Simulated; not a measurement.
# Hg2Pd4, PBE: a self-consistent calculation at fixed positions

Program: an electronic-structure code (development build), plane waves with its own PAW datasets. The cell is a known structure type with other elements put in, then strained and with its atoms displaced. It was generated, and needn't be a real material.

## Input

Lengths are in Å, energies in eV and positions fractional. Keys for the starting density, mixing and convergence are left out.

```yaml
crystal:
  lattice:
    - [3.495036, 0.04087, 0.081252]
    - [0.04087, 3.409493, -0.104136]
    - [0.230613, -0.295564, 9.685722]
  atoms:
    - { symbol: Hg, position: [0.244356, 0.726441, 0.257387] }
    - { symbol: Hg, position: [0.736797, 0.262824, 0.748251] }
    - { symbol: Pd, position: [0.251184, 0.238164, 0.398223] }
    - { symbol: Pd, position: [0.190592, 0.268633, 0.891648] }
    - { symbol: Pd, position: [0.748737, 0.701984, 0.612608] }
    - { symbol: Pd, position: [0.796386, 0.783003, 0.108719] }
kpoints:
  mp_grid: { grid: [5, 5, 2], shift: [0.5, 0.5, 0.5] }
magnetization:
  spin_polarized: false
scf:
  occupations: { method: fermi_dirac }
  lower_state_search: "off"
hamiltonian:
  pseudopotentials: { kind: paw }
  xc: pbe
basis:
  ecutwfc: 420
```

## Result

- Free energy: -55503.9429 eV per cell, -9250.6572 eV per atom (its zero depends on the PAW datasets)
- Energy extrapolated to zero smearing: -55503.8654 eV per cell
- Valence electrons: 112
- k-points at the start of the run: 25
- Spin: not polarised

Electrons near each atom are the smooth valence density's integral over a sphere (radii in Å: Hg 1.40, Pd 1.40). The spheres may overlap, only waves up to 11 Å⁻¹ are summed, and the values aren't ionic charges.

| Atom | Electrons |
|---|---|
| Hg 1 | 19.70 |
| Hg 2 | 19.98 |
| Pd 3 | 17.85 |
| Pd 4 | 17.72 |
| Pd 5 | 18.06 |
| Pd 6 | 17.59 |

Long-wave Fourier components of the smooth valence density, as its integral over the cell times exp(-iG·r), in electrons:

| h k l | d, Å | Re | Im |
|---|---|---|---|
| 0 0 1 | 9.664 | -1.25 | 0.90 |
| 0 0 2 | 4.832 | -19.9 | 0.69 |
| 1 0 0 | 3.491 | 7.62 | 0.29 |
| 0 1 0 | 3.404 | -4.84 | -0.82 |
| 1 0 1 | 3.335 | -21.1 | 0.26 |
| 0 1 -1 | 3.275 | -23.7 | 4.90 |
| 1 0 -1 | 3.234 | 33.4 | 2.21 |
| 0 0 3 | 3.221 | 1.67 | -1.18 |
| 0 1 1 | 3.150 | 28.9 | -4.17 |
| 1 0 2 | 2.897 | 46.5 | -0.57 |
| 0 1 -2 | 2.868 | -39.1 | -1.94 |
| 1 0 -2 | 2.767 | -40.7 | -2.33 |
| 0 1 2 | 2.705 | 42.1 | -1.02 |
| 1 1 0 | 2.469 | -16.5 | 0.45 |

This state isn't known to be the ground state.
